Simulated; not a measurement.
# PdHf, PBE: a self-consistent calculation at fixed positions

Program: an electronic-structure code (development build), plane waves with its own PAW datasets. The cell is a known structure type with other elements put in, then strained and with its atoms displaced. It was generated, and needn't be a real material.

## Input

Lengths are in Å, energies in eV and positions fractional. Keys for the starting density, mixing and convergence are left out.

```yaml
crystal:
  lattice:
    - [3.300749, 0.004113, -0.002634]
    - [0.004113, 3.315945, -0.001109]
    - [-0.002634, -0.001109, 3.314483]
  atoms:
    - { symbol: Pd, position: [0.487272, 0.434145, 0.488768] }
    - { symbol: Hf, position: [0.984145, 0.980533, 0.01116] }
kpoints:
  mp_grid: { grid: [5, 5, 5], shift: [0.0, 0.0, 0.0] }
magnetization:
  spin_polarized: false
scf:
  occupations: { method: fermi_dirac }
  lower_state_search: "off"
hamiltonian:
  pseudopotentials: { kind: paw }
  xc: pbe
basis:
  ecutwfc: 420
```

## Result

- Free energy: -22695.3570 eV per cell, -11347.6785 eV per atom (its zero depends on the PAW datasets)
- Energy extrapolated to zero smearing: -22695.3249 eV per cell
- Valence electrons: 44
- k-points at the start of the run: 63
- Spin: not polarised

Electrons near each atom are the smooth valence density's integral over a sphere (radii in Å: Pd 1.40, Hf 1.40). The spheres may overlap, only waves up to 11 Å⁻¹ are summed, and the values aren't ionic charges.

| Atom | Electrons |
|---|---|
| Pd 1 | 17.50 |
| Hf 2 | 23.95 |

Long-wave Fourier components of the smooth valence density, as its integral over the cell times exp(-iG·r), in electrons:

| h k l | d, Å | Re | Im |
|---|---|---|---|
| 0 1 0 | 3.316 | 6.81 | -2.83 |
| 0 0 1 | 3.314 | 5.87 | -2.19 |
| 1 0 0 | 3.301 | 5.82 | 0.83 |
| 0 1 -1 | 2.345 | 22.6 | 5.80 |
| 0 1 1 | 2.343 | 22.3 | 4.99 |
| 1 1 0 | 2.342 | 21.9 | 7.45 |
| 1 0 -1 | 2.341 | 23.1 | 2.49 |
| 1 0 1 | 2.337 | 23.2 | 1.78 |
| 1 -1 0 | 2.336 | 22.8 | -3.30 |
| 1 1 -1 | 1.914 | 4.87 | 0.54 |
| 1 1 1 | 1.911 | 5.67 | -1.88 |
| 1 -1 -1 | 1.910 | 5.29 | 3.21 |
| 1 -1 1 | 1.909 | 4.93 | 0.69 |
| 0 2 0 | 1.658 | 12.6 | 6.16 |

This state isn't known to be the ground state.
